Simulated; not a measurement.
# ScSn2, a composed functional: a self-consistent calculation at fixed positions

Program: an electronic-structure code (development build), plane waves with its own PAW datasets. The cell is a known structure type with other elements put in, then strained and with its atoms displaced. It was generated, and needn't be a real material.

## Input

Lengths are in Å, energies in eV and positions fractional. Keys for the starting density, mixing and convergence are left out.

```yaml
crystal:
  lattice:
    - [2.125725, 3.580158, 0.002109]
    - [-2.091462, 3.560376, -0.038303]
    - [0.04273, -0.022096, 4.379357]
  atoms:
    - { symbol: Sc, position: [0.011668, 0.994567, 0.999334] }
    - { symbol: Sn, position: [0.32005, 0.326, 0.496214] }
    - { symbol: Sn, position: [0.650599, 0.659589, 0.502387] }
kpoints:
  mp_grid: { grid: [3, 3, 3], shift: [0, 0, 0] }
magnetization:
  spin_polarized: false
scf:
  occupations: { method: fermi_dirac }
hamiltonian:
  pseudopotentials: { kind: paw }
  xc: { exchange: pbe, correlation: pbe, exx: { coeff: 0.223 } }
basis:
  ecutwfc: 420
```

## Result

The hybrid ran on the mesh above. Its free energy and density were then corrected to a 5×5×4 mesh, by adding the change that a PBE run showed between the two meshes.

- Free energy: -14187.8609 eV per cell, -4729.2870 eV per atom (its zero depends on the PAW datasets)
- Valence electrons: 39
- k-points at the start of the run: 14
- Spin: not polarised

Electrons near each atom are the smooth valence density's integral over a sphere (radii in Å: Sc 1.40, Sn 1.40). The spheres may overlap, only waves up to 11 Å⁻¹ are summed, and the values aren't ionic charges.

| Atom | Electrons |
|---|---|
| Sc 1 | 9.39 |
| Sn 2 | 12.89 |
| Sn 3 | 12.89 |

Long-wave Fourier components of the smooth valence density, as the integral over the cell of the density times exp(-iG·r), in electrons:

| h k l | d, Å | Re | Im |
|---|---|---|---|
| 0 0 1 | 4.379 | -13.0 | -0.06 |
| 1 0 0 | 3.646 | -2.34 | -1.44 |
| 0 1 0 | 3.615 | -2.20 | -0.18 |
| 1 1 0 | 3.570 | -1.99 | -1.57 |
| 0 1 -1 | 2.818 | 13.9 | 0.50 |
| 1 0 1 | 2.818 | 13.4 | 0.31 |
| 1 0 -1 | 2.786 | 13.8 | 0.24 |
| 1 1 -1 | 2.781 | 13.0 | 0.70 |
| 0 1 1 | 2.759 | 13.0 | 0.58 |
| 1 1 1 | 2.753 | 13.3 | 0.87 |
| 0 0 2 | 2.189 | 16.2 | 0.14 |
| 1 -1 0 | 2.108 | 15.5 | 0.05 |
| 2 1 0 | 2.081 | 15.0 | 2.01 |
| 1 2 0 | 2.064 | 14.9 | 1.94 |

This state isn't known to be the ground state.
